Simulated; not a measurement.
# Re2B4Al2C2Mg, a composed functional: a self-consistent calculation at fixed positions

Program: an electronic-structure code (development build), plane waves with its own PAW datasets. The cell is a stack of two films. It was generated, and needn't be a real material.

## Input

Lengths are in Å, energies in eV and positions fractional. Keys for the starting density, mixing and convergence are left out.

```yaml
crystal:
  lattice:
    - [3.05228, -0.006489, -0.001228]
    - [-0.013744, 6.453208, -0.015978]
    - [-0.002291, -0.014075, 5.687057]
  atoms:
    - { symbol: Re, position: [0.009933, 0.333583, 0.067517] }
    - { symbol: Re, position: [0.057206, 0.837935, 0.369922] }
    - { symbol: B, position: [0.030622, 0.042369, 0.077467] }
    - { symbol: B, position: [0.023959, 0.538014, 0.385141] }
    - { symbol: B, position: [0.036057, 0.63573, 0.077092] }
    - { symbol: B, position: [0.023535, 0.146194, 0.377544] }
    - { symbol: Al, position: [0.906443, 0.879028, 0.745952] }
    - { symbol: Al, position: [0.439544, 0.114851, 0.921786] }
    - { symbol: C, position: [0.931863, 0.222367, 0.764677] }
    - { symbol: C, position: [0.394281, 0.745229, 0.921659] }
    - { symbol: Mg, position: [0.434757, 0.504112, 0.61255] }
kpoints:
  mp_grid: { grid: [6, 3, 3], shift: [0.0, 0.0, 0.0] }
magnetization:
  spin_polarized: false
scf:
  occupations: { method: fermi_dirac }
  lower_state_search: "off"
hamiltonian:
  pseudopotentials: { kind: paw }
  xc: { exchange: r2scan, correlation: pbe }
basis:
  ecutwfc: 500
```

## Result

- Free energy: -25874.3646 eV per cell, -2352.2150 eV per atom (its zero depends on the PAW datasets)
- Energy extrapolated to zero smearing: -25874.2862 eV per cell
- Valence electrons: 66
- k-points at the start of the run: 28
- Spin: not polarised

Electrons near each atom are the smooth valence density's integral over a sphere (radii in Å: Re 1.40, B 1.15, Al 1.40, C 1.06, Mg 1.40). The spheres may overlap, only waves up to 11 Å⁻¹ are summed, and the values aren't ionic charges.

| Atom | Electrons |
|---|---|
| Re 1 | 15.06 |
| Re 2 | 14.46 |
| B 3 | 4.03 |
| B 4 | 3.37 |
| B 5 | 3.57 |
| B 6 | 2.94 |
| Al 7 | 3.43 |
| Al 8 | 4.84 |
| C 9 | 4.18 |
| C 10 | 3.95 |
| Mg 11 | 9.58 |

Long-wave Fourier components of the smooth valence density, as its integral over the cell times exp(-iG·r), in electrons:

| h k l | d, Å | Re | Im |
|---|---|---|---|
| 0 1 0 | 6.453 | -5.15 | 0.00 |
| 0 0 1 | 5.687 | 1.89 | -6.25 |
| 0 1 -1 | 4.277 | -4.18 | -7.11 |
| 0 1 1 | 4.256 | 2.85 | -17.2 |
| 0 2 0 | 3.227 | -3.78 | 9.64 |
| 1 0 0 | 3.052 | 15.9 | -7.78 |
| 0 0 2 | 2.844 | 6.50 | -2.00 |
| 0 2 -1 | 2.812 | -14.9 | -3.73 |
| 0 2 1 | 2.800 | -1.91 | 5.07 |
| 1 -1 0 | 2.764 | 2.64 | 5.79 |
| 1 1 0 | 2.755 | 10.5 | -2.02 |
| 1 0 -1 | 2.690 | 6.69 | 15.3 |
| 1 0 1 | 2.688 | 4.30 | -11.4 |
| 0 1 -2 | 2.607 | 6.63 | -13.4 |

This state isn't known to be the ground state.
